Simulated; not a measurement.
# La3Mg3Tl3, a composed functional: a self-consistent calculation at fixed positions

Program: an electronic-structure code (development build), plane waves with its own PAW datasets. The cell is strained, with displaced atoms. It was generated, and needn't be a real material.

## Input

Lengths are in Å, energies in eV and positions fractional. Keys for the starting density, mixing and convergence are left out.

```yaml
crystal:
  lattice:
    - [8.04572, -0.017843, -0.014455]
    - [-4.038313, 6.981492, -0.040431]
    - [-0.008841, -0.033657, 4.810112]
  atoms:
    - { symbol: La, position: [0.412547, 0.996143, 0.996929] }
    - { symbol: La, position: [0.579434, 0.577777, 0.991507] }
    - { symbol: La, position: [0.002686, 0.427066, 0.99071] }
    - { symbol: Mg, position: [0.763621, 0.010147, 0.533037] }
    - { symbol: Mg, position: [0.239518, 0.241598, 0.502167] }
    - { symbol: Mg, position: [0.993196, 0.751607, 0.489345] }
    - { symbol: Tl, position: [0.009445, 0.000488, 0.995029] }
    - { symbol: Tl, position: [0.66508, 0.314865, 0.509142] }
    - { symbol: Tl, position: [0.346093, 0.684327, 0.501326] }
kpoints:
  mp_grid: { grid: [3, 3, 4], shift: [0.5, 0.5, 0.5] }
magnetization:
  spin_polarized: false
scf:
  occupations: { method: fermi_dirac }
  lower_state_search: "off"
hamiltonian:
  pseudopotentials: { kind: paw }
  xc: { exchange: rpbe, correlation: pbe }
basis:
  ecutwfc: 420
```

## Result

- Free energy: -58939.5353 eV per cell, -6548.8373 eV per atom (its zero depends on the PAW datasets)
- Energy extrapolated to zero smearing: -58939.4745 eV per cell
- Valence electrons: 102
- k-points at the start of the run: 18
- Spin: not polarised

Electrons near each atom are the smooth valence density's integral over a sphere (radii in Å: La 1.40, Mg 1.40, Tl 1.40). The spheres may overlap, only waves up to 11 Å⁻¹ are summed, and the values aren't ionic charges.

| Atom | Electrons |
|---|---|
| La 1 | 8.17 |
| La 2 | 8.14 |
| La 3 | 8.15 |
| Mg 4 | 8.85 |
| Mg 5 | 8.82 |
| Mg 6 | 8.83 |
| Tl 7 | 11.41 |
| Tl 8 | 11.43 |
| Tl 9 | 11.42 |

Long-wave Fourier components of the smooth valence density, as its integral over the cell times exp(-iG·r), in electrons:

| h k l | d, Å | Re | Im |
|---|---|---|---|
| 1 -1 0 | 6.982 | 1.77 | -0.51 |
| 0 1 0 | 6.972 | 5.11 | -0.18 |
| 1 0 0 | 6.955 | 3.13 | -0.41 |
| 0 0 1 | 4.810 | -14.0 | 3.21 |
| 1 -2 0 | 4.032 | 11.9 | 3.84 |
| 2 -1 0 | 4.023 | 12.9 | -6.43 |
| 1 1 0 | 4.017 | 12.8 | 3.04 |
| 0 1 -1 | 3.985 | 2.12 | -0.42 |
| 1 0 -1 | 3.975 | 7.07 | -0.93 |
| 1 -1 1 | 3.968 | 3.97 | -1.20 |
| 1 -1 -1 | 3.954 | 7.75 | -1.12 |
| 1 0 1 | 3.938 | 3.11 | -1.80 |
| 0 1 1 | 3.934 | 4.37 | 1.98 |
| 2 -2 0 | 3.491 | 4.68 | -0.54 |

This state isn't known to be the ground state.
